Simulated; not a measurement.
# TiS2Li, r2SCAN: a self-consistent calculation at fixed positions

Program: an electronic-structure code (development build), plane waves with its own PAW datasets. The cell is strained, with displaced atoms. It was generated, and needn't be a real material.

## Input

Lengths are in Å, energies in eV and positions fractional. Keys for the starting density, mixing and convergence are left out.

```yaml
crystal:
  lattice:
    - [1.668289, 2.819145, -0.060086]
    - [-1.765782, 2.875432, -0.003081]
    - [-0.101979, -0.065241, 6.360195]
  atoms:
    - { symbol: Ti, position: [0.953328, 0.995175, 0.994063] }
    - { symbol: S, position: [0.359423, 0.354319, 0.236415] }
    - { symbol: S, position: [0.651324, 0.676372, 0.762852] }
    - { symbol: Li, position: [0.016772, 0.97874, 0.493323] }
kpoints:
  mp_grid: { grid: [6, 6, 3], shift: [0.0, 0.0, 0.5] }
magnetization:
  spin_polarized: false
scf:
  occupations: { method: fermi_dirac, width: 0.0678 }
  lower_state_search: "off"
hamiltonian:
  pseudopotentials: { kind: paw }
  xc: r2scan
basis:
  ecutwfc: 500
```

## Result

- Free energy: -4527.3435 eV per cell, -1131.8359 eV per atom (its zero depends on the PAW datasets)
- Energy extrapolated to zero smearing: -4527.3226 eV per cell
- Valence electrons: 27
- k-points at the start of the run: 56
- Spin: not polarised

Electrons near each atom are the smooth valence density's integral over a sphere (radii in Å: Ti 1.40, S 1.32, Li 1.40). The spheres may overlap, only waves up to 11 Å⁻¹ are summed, and the values aren't ionic charges.

| Atom | Electrons |
|---|---|
| Ti 1 | 11.10 |
| S 2 | 5.51 |
| S 3 | 5.55 |
| Li 4 | 2.83 |

Long-wave Fourier components of the smooth valence density, as the integral over the cell of the density times exp(-iG·r), in electrons:

| h k l | d, Å | Re | Im |
|---|---|---|---|
| 0 0 1 | 6.356 | 8.73 | 0.28 |
| 0 0 2 | 3.178 | 3.59 | 0.71 |
| 0 1 0 | 2.984 | 6.28 | 0.75 |
| 1 0 0 | 2.895 | 5.50 | 1.97 |
| 1 1 0 | 2.846 | 6.71 | 2.51 |
| 0 1 1 | 2.719 | 1.01 | 0.53 |
| 0 1 -1 | 2.683 | 8.31 | -0.55 |
| 1 0 -1 | 2.675 | 7.81 | 1.83 |
| 1 1 -1 | 2.619 | 0.60 | 2.41 |
| 1 0 1 | 2.597 | 1.01 | 2.33 |
| 1 1 1 | 2.576 | 7.72 | 1.68 |
| 0 1 2 | 2.194 | 7.69 | 0.82 |
| 1 0 -2 | 2.183 | 8.47 | 0.77 |
| 0 1 -2 | 2.157 | 8.30 | -0.32 |

This state isn't known to be the ground state.
